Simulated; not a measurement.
# Ti2S6Ba2, PBE: a self-consistent calculation at fixed positions

Program: an electronic-structure code (development build), plane waves with its own PAW datasets. The cell is strained, with displaced atoms. It was generated, and needn't be a real material.

## Input

Lengths are in Å, energies in eV and positions fractional. Keys for the starting density, mixing and convergence are left out.

```yaml
crystal:
  lattice:
    - [6.689803, 0.048591, 0.102506]
    - [-3.302821, 5.857917, 0.026123]
    - [0.087971, 0.076677, 5.563057]
  atoms:
    - { symbol: Ti, position: [0.987687, 0.004007, 0.018803] }
    - { symbol: Ti, position: [0.010173, 0.983869, 0.536504] }
    - { symbol: S, position: [0.169178, 0.331239, 0.267403] }
    - { symbol: S, position: [0.83521, 0.157205, 0.766588] }
    - { symbol: S, position: [0.65407, 0.834098, 0.216304] }
    - { symbol: S, position: [0.839826, 0.65547, 0.719395] }
    - { symbol: S, position: [0.180931, 0.840679, 0.235006] }
    - { symbol: S, position: [0.331692, 0.152753, 0.739303] }
    - { symbol: Ba, position: [0.340549, 0.664762, 0.739024] }
    - { symbol: Ba, position: [0.689916, 0.339454, 0.221458] }
kpoints:
  mp_grid: { grid: [3, 3, 3], shift: [0.5, 0.0, 0.5] }
magnetization:
  spin_polarized: false
scf:
  occupations: { method: fermi_dirac }
  lower_state_search: "off"
hamiltonian:
  pseudopotentials: { kind: paw }
  xc: pbe
basis:
  ecutwfc: 420
```

## Result

- Free energy: -22326.7609 eV per cell, -2232.6761 eV per atom (its zero depends on the PAW datasets)
- Energy extrapolated to zero smearing: -22326.7457 eV per cell
- Valence electrons: 80
- k-points at the start of the run: 14
- Spin: not polarised

Electrons near each atom are the smooth valence density's integral over a sphere (radii in Å: Ti 1.40, S 1.32, Ba 1.40). The spheres may overlap, only waves up to 11 Å⁻¹ are summed, and the values aren't ionic charges.

| Atom | Electrons |
|---|---|
| Ti 1 | 11.40 |
| Ti 2 | 11.45 |
| S 3 | 5.37 |
| S 4 | 5.48 |
| S 5 | 5.42 |
| S 6 | 5.47 |
| S 7 | 5.38 |
| S 8 | 5.44 |
| Ba 9 | 7.33 |
| Ba 10 | 7.33 |

Long-wave Fourier components of the smooth valence density, as the integral over the cell of the density times exp(-iG·r), in electrons:

| h k l | d, Å | Re | Im |
|---|---|---|---|
| 0 1 0 | 5.880 | 18.5 | 0.92 |
| 1 0 0 | 5.848 | 18.3 | 0.12 |
| 1 -1 0 | 5.779 | 16.8 | -0.04 |
| 0 0 1 | 5.560 | 1.16 | 1.16 |
| 1 0 1 | 4.113 | 1.94 | 3.94 |
| 0 1 1 | 4.095 | -1.50 | -0.40 |
| 1 -1 1 | 4.034 | -2.22 | 4.21 |
| 0 1 -1 | 3.987 | 3.84 | -2.72 |
| 1 -1 -1 | 3.980 | 0.54 | 1.00 |
| 1 0 -1 | 3.951 | -2.95 | 2.25 |
| 1 1 0 | 3.402 | 17.6 | -1.11 |
| 1 -2 0 | 3.362 | 17.2 | -0.78 |
| 2 -1 0 | 3.343 | 17.0 | -2.05 |
| 1 1 1 | 2.954 | 0.62 | 0.93 |

This state isn't known to be the ground state.
